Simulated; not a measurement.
# Cr5N2, r2SCAN: a self-consistent calculation at fixed positions

Program: an electronic-structure code (development build), plane waves with its own PAW datasets. The system is an isolated atom, molecule or cluster in a periodic box.

## Input

Lengths are in Å, energies in eV and positions fractional. Keys for the starting density, mixing and convergence are left out.

```yaml
crystal:
  lattice:
    - [12.034955, 0.0, 0.0]
    - [0.0, 12.034955, 0.0]
    - [0.0, 0.0, 12.034955]
  atoms:
    - { symbol: Cr, position: [0.5, 0.5, 0.5], spin: 3 }
    - { symbol: "N", position: [0.5, 0.5, 0.342474665] }
    - { symbol: Cr, position: [0.624894386, 0.413852842, 0.363110484], spin: 3 }
    - { symbol: Cr, position: [0.375105614, 0.586147158, 0.363110484], spin: 3 }
    - { symbol: Cr, position: [0.413852842, 0.375105614, 0.636889516], spin: 3 }
    - { symbol: "N", position: [0.5, 0.5, 0.657525335] }
    - { symbol: Cr, position: [0.624894386, 0.413852842, 0.678161154], spin: 3 }
kpoints:
  mp_grid: { grid: [1, 1, 1], shift: [0.0, 0.0, 0.0] }
magnetization:
  spin_polarized: true
scf:
  occupations: { method: fermi_dirac }
hamiltonian:
  pseudopotentials: { kind: paw }
  xc: r2scan
basis:
  ecutwfc: 500
```

## Result

- Free energy: -17671.3982 eV per cell, -2524.4855 eV per atom (its zero depends on the PAW datasets)
- Energy extrapolated to zero smearing: -17671.3478 eV per cell
- Valence electrons: 80
- k-points at the start of the run: 1
- Spin: collinear
- Total spin moment of the cell: about 5.9 μB

Electrons near each atom are the smooth valence density's integral over a sphere (radii in Å: Cr 1.40, N 1.02). The spheres may overlap, only waves up to 11 Å⁻¹ are summed, and the values aren't ionic charges. The spin moments are the program's own, from other spheres that don't overlap.

| Atom | Electrons | Spin moment, μB |
|---|---|---|
| Cr 1 | 13.86 | -2.33 |
| N 2 | 4.98 | -0.23 |
| Cr 3 | 13.27 | 2.88 |
| Cr 4 | 13.28 | 2.87 |
| Cr 5 | 13.36 | 2.90 |
| N 6 | 4.99 | 0.17 |
| Cr 7 | 13.27 | -2.93 |

Long-wave Fourier components of the smooth valence density, as its integral over the cell times exp(-iG·r), in electrons:

| h k l | d, Å | Re | Im |
|---|---|---|---|
| 0 0 1 | 12.035 | -51.5 | 1.93 |
| 0 1 0 | 12.035 | -67.9 | -16.4 |
| 1 0 0 | 12.035 | -64.0 | 2.62 |
| 0 1 1 | 8.510 | 57.2 | 8.87 |
| 0 1 -1 | 8.510 | 31.3 | 9.12 |
| 1 0 1 | 8.510 | 38.9 | -2.58 |
| 1 0 -1 | 8.510 | 45.3 | 3.15 |
| 1 1 0 | 8.510 | 64.4 | 9.63 |
| 1 -1 0 | 8.510 | 45.4 | -15.8 |
| 1 1 1 | 6.948 | -48.3 | -11.8 |
| 1 1 -1 | 6.948 | -35.1 | -1.77 |
| 1 -1 1 | 6.948 | -18.1 | 14.7 |
| 1 -1 -1 | 6.948 | -44.8 | 0.17 |
| 0 0 2 | 6.018 | -4.15 | 2.60 |

This state isn't known to be the ground state.
